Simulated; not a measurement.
# GdHg, a composed functional: a self-consistent calculation at fixed positions

Program: an electronic-structure code (development build), plane waves with its own PAW datasets. The cell is a known structure type with other elements put in, at an estimated volume. It was generated, and needn't be a real material.

## Input

Lengths are in Å, energies in eV and positions fractional. Keys for the starting density, mixing and convergence are left out.

```yaml
crystal:
  lattice:
    - [3.724251, 0.0, 0.0]
    - [0.0, 3.724251, 0.0]
    - [0.0, 0.0, 3.724251]
  atoms:
    - { symbol: Gd, position: [0.0, 0.0, 0.0], spin: 7.0 }
    - { symbol: Hg, position: [0.5, 0.5, 0.5], spin: 0.0 }
kpoints:
  mp_grid: { grid: [3, 3, 3], shift: [0, 0, 0] }
magnetization:
  spin_polarized: true
scf:
  occupations: { method: fermi_dirac }
hamiltonian:
  pseudopotentials: { kind: paw }
  xc:
    exchange: pbe
    correlation: pbe
    exx: { coeff: 0.173, omega: 0.279 }
basis:
  ecutwfc: 420
```

## Result

The hybrid ran on the mesh above. Its free energy and density were then corrected to a 5×5×5 mesh, by adding the change that a PBE run showed between the two meshes.

- Free energy: -23150.8406 eV per cell, -11575.4203 eV per atom (its zero depends on the PAW datasets)
- Valence electrons: 38
- k-points at the start of the run: 4
- Spin: collinear
- Total spin moment of the cell: about 7.5 μB

Electrons near each atom are the smooth valence density's integral over a sphere (radii in Å: Gd 1.40, Hg 1.40). The spheres may overlap, only waves up to 11 Å⁻¹ are summed, and the values aren't ionic charges. The spin moments are the program's own, from other spheres that don't overlap.

| Atom | Electrons | Spin moment, μB |
|---|---|---|
| Gd 1 | 15.63 | 7.19 |
| Hg 2 | 18.69 | 0.03 |

Long-wave Fourier components of the smooth valence density, as its integral over the cell times exp(-iG·r), in electrons:

| h k l | d, Å | Re | Im |
|---|---|---|---|
| 0 0 1 | 3.724 | -2.45 | 0.00 |
| 0 1 0 | 3.724 | -2.45 | 0.00 |
| 1 0 0 | 3.724 | -2.45 | 0.00 |
| 0 1 1 | 2.633 | 20.2 | 0.00 |
| 0 1 -1 | 2.633 | 20.2 | 0.00 |
| 1 0 1 | 2.633 | 20.2 | 0.00 |
| 1 0 -1 | 2.633 | 20.2 | 0.00 |
| 1 1 0 | 2.633 | 20.2 | 0.00 |
| 1 -1 0 | 2.633 | 20.2 | 0.00 |
| 1 1 1 | 2.150 | -1.26 | 0.00 |
| 1 1 -1 | 2.150 | -1.26 | 0.00 |
| 1 -1 1 | 2.150 | -1.26 | 0.00 |
| 1 -1 -1 | 2.150 | -1.26 | 0.00 |
| 0 0 2 | 1.862 | 12.6 | 0.00 |

This state isn't known to be the ground state.
